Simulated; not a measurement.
# La2Os4, r2SCAN: a self-consistent calculation at fixed positions

Program: an electronic-structure code (development build), plane waves with its own PAW datasets. The cell matches entry 1537874 of the Crystallography Open Database, at 1.041 times its volume per atom.

## Input

Lengths are in Å, energies in eV and positions fractional. Keys for the starting density, mixing and convergence are left out.

```yaml
crystal:
  lattice:
    - [0.0, 3.92017405, 3.92017405]
    - [3.92017405, 0.0, 3.92017405]
    - [3.92017405, 3.92017405, 0.0]
  atoms:
    - { symbol: La, position: [0.0, 0.0, 0.0] }
    - { symbol: La, position: [0.25, 0.25, 0.25] }
    - { symbol: Os, position: [0.625, 0.625, 0.625] }
    - { symbol: Os, position: [0.125, 0.625, 0.625] }
    - { symbol: Os, position: [0.625, 0.625, 0.125] }
    - { symbol: Os, position: [0.625, 0.125, 0.625] }
kpoints:
  mp_grid: { grid: [4, 4, 4], shift: [0.0, 0.0, 0.0] }
magnetization:
  spin_polarized: false
scf:
  occupations: { method: fermi_dirac }
  lower_state_search: "off"
hamiltonian:
  pseudopotentials: { kind: paw }
  xc: r2scan
basis:
  ecutwfc: 500
```

## Result

- Free energy: -58120.0380 eV per cell, -9686.6730 eV per atom (its zero depends on the PAW datasets)
- Energy extrapolated to zero smearing: -58119.9283 eV per cell
- Valence electrons: 86
- k-points at the start of the run: 8
- Spin: not polarised

Electrons near each atom are the smooth valence density's integral over a sphere (radii in Å: La 1.40, Os 1.40). The spheres may overlap, only waves up to 11 Å⁻¹ are summed, and the values aren't ionic charges.

| Atom | Electrons |
|---|---|
| La 1 | 8.33 |
| La 2 | 8.33 |
| Os 3 | 14.82 |
| Os 4 | 14.82 |
| Os 5 | 14.82 |
| Os 6 | 14.82 |

Long-wave Fourier components of the smooth valence density, as its integral over the cell times exp(-iG·r), in electrons:

| h k l | d, Å | Re | Im |
|---|---|---|---|
| 0 1 0 | 4.527 | -10.7 | 10.7 |
| 1 0 0 | 4.527 | -10.7 | 10.7 |
| 0 0 1 | 4.527 | -10.7 | 10.7 |
| 1 1 1 | 4.527 | -10.7 | -10.7 |
| 1 -1 0 | 2.772 | 6.70 | 0.00 |
| 0 1 -1 | 2.772 | 6.70 | 0.00 |
| 1 0 -1 | 2.772 | 6.70 | 0.00 |
| 1 2 1 | 2.772 | 6.70 | 0.00 |
| 2 1 1 | 2.772 | 6.70 | 0.00 |
| 1 1 2 | 2.772 | 6.70 | 0.00 |
| 1 -1 1 | 2.364 | 12.0 | -12.0 |
| 1 -1 -1 | 2.364 | 12.0 | 12.0 |
| 0 2 1 | 2.364 | 12.0 | 12.0 |
| 1 1 -1 | 2.364 | 12.0 | -12.0 |

This state isn't known to be the ground state.
